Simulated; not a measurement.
# Si4Er4Ni4, PBE: a self-consistent calculation at fixed positions

Program: an electronic-structure code (development build), plane waves with its own PAW datasets. The cell is a known structure type with other elements put in, at an estimated volume. It was generated, and needn't be a real material.

## Input

Lengths are in Å, energies in eV and positions fractional. Keys for the starting density, mixing and convergence are left out.

```yaml
crystal:
  lattice:
    - [6.603713, 0.0, 0.0]
    - [0.0, 4.164986, 0.0]
    - [0.0, 0.0, 7.172561]
  atoms:
    - { symbol: Si, position: [0.301, 0.25, 0.41] }
    - { symbol: Si, position: [0.199, 0.75, 0.91] }
    - { symbol: Si, position: [0.801, 0.25, 0.09] }
    - { symbol: Si, position: [0.699, 0.75, 0.59] }
    - { symbol: Er, position: [0.0, 0.25, 0.7] }
    - { symbol: Er, position: [0.5, 0.75, 0.2] }
    - { symbol: Er, position: [0.5, 0.25, 0.8] }
    - { symbol: Er, position: [0.0, 0.75, 0.3] }
    - { symbol: Ni, position: [0.199, 0.25, 0.09] }
    - { symbol: Ni, position: [0.301, 0.75, 0.59] }
    - { symbol: Ni, position: [0.699, 0.25, 0.41] }
    - { symbol: Ni, position: [0.801, 0.75, 0.91] }
kpoints:
  mp_grid: { grid: [3, 4, 3], shift: [0.5, 0.0, 0.5] }
magnetization:
  spin_polarized: false
scf:
  occupations: { method: fermi_dirac }
  lower_state_search: "off"
hamiltonian:
  pseudopotentials: { kind: paw }
  xc: pbe
basis:
  ecutwfc: 420
```

## Result

- Free energy: -74254.7091 eV per cell, -6187.8924 eV per atom (its zero depends on the PAW datasets)
- Energy extrapolated to zero smearing: -74253.6245 eV per cell
- Valence electrons: 176
- k-points at the start of the run: 12
- Spin: not polarised

Electrons near each atom are the smooth valence density's integral over a sphere (radii in Å: Si 1.40, Er 1.40, Ni 1.38). The spheres may overlap, only waves up to 11 Å⁻¹ are summed, and the values aren't ionic charges.

| Atom | Electrons |
|---|---|
| Si 1 | 3.51 |
| Si 2 | 3.51 |
| Si 3 | 3.51 |
| Si 4 | 3.51 |
| Er 5 | 20.12 |
| Er 6 | 20.12 |
| Er 7 | 20.12 |
| Er 8 | 20.12 |
| Ni 9 | 17.80 |
| Ni 10 | 17.80 |
| Ni 11 | 17.80 |
| Ni 12 | 17.80 |

Long-wave Fourier components of the smooth valence density, as its integral over the cell times exp(-iG·r), in electrons:

| h k l | d, Å | Re | Im |
|---|---|---|---|
| 1 0 1 | 4.858 | -2.91 | 0.00 |
| 1 0 -1 | 4.858 | -2.91 | 0.00 |
| 0 1 1 | 3.602 | 26.3 | 0.00 |
| 0 1 -1 | 3.602 | -26.3 | 0.00 |
| 0 0 2 | 3.586 | -24.4 | 0.00 |
| 2 0 0 | 3.302 | 11.4 | 0.00 |
| 1 1 1 | 3.162 | -40.7 | 0.00 |
| 1 1 -1 | 3.162 | -40.7 | 0.00 |
| 1 -1 1 | 3.162 | 40.7 | 0.00 |
| 1 -1 -1 | 3.162 | 40.7 | 0.00 |
| 1 0 2 | 3.151 | -43.6 | 0.00 |
| 1 0 -2 | 3.151 | 43.6 | 0.00 |
| 2 0 1 | 2.999 | -16.0 | 0.00 |
| 2 0 -1 | 2.999 | 16.0 | 0.00 |

This state isn't known to be the ground state.
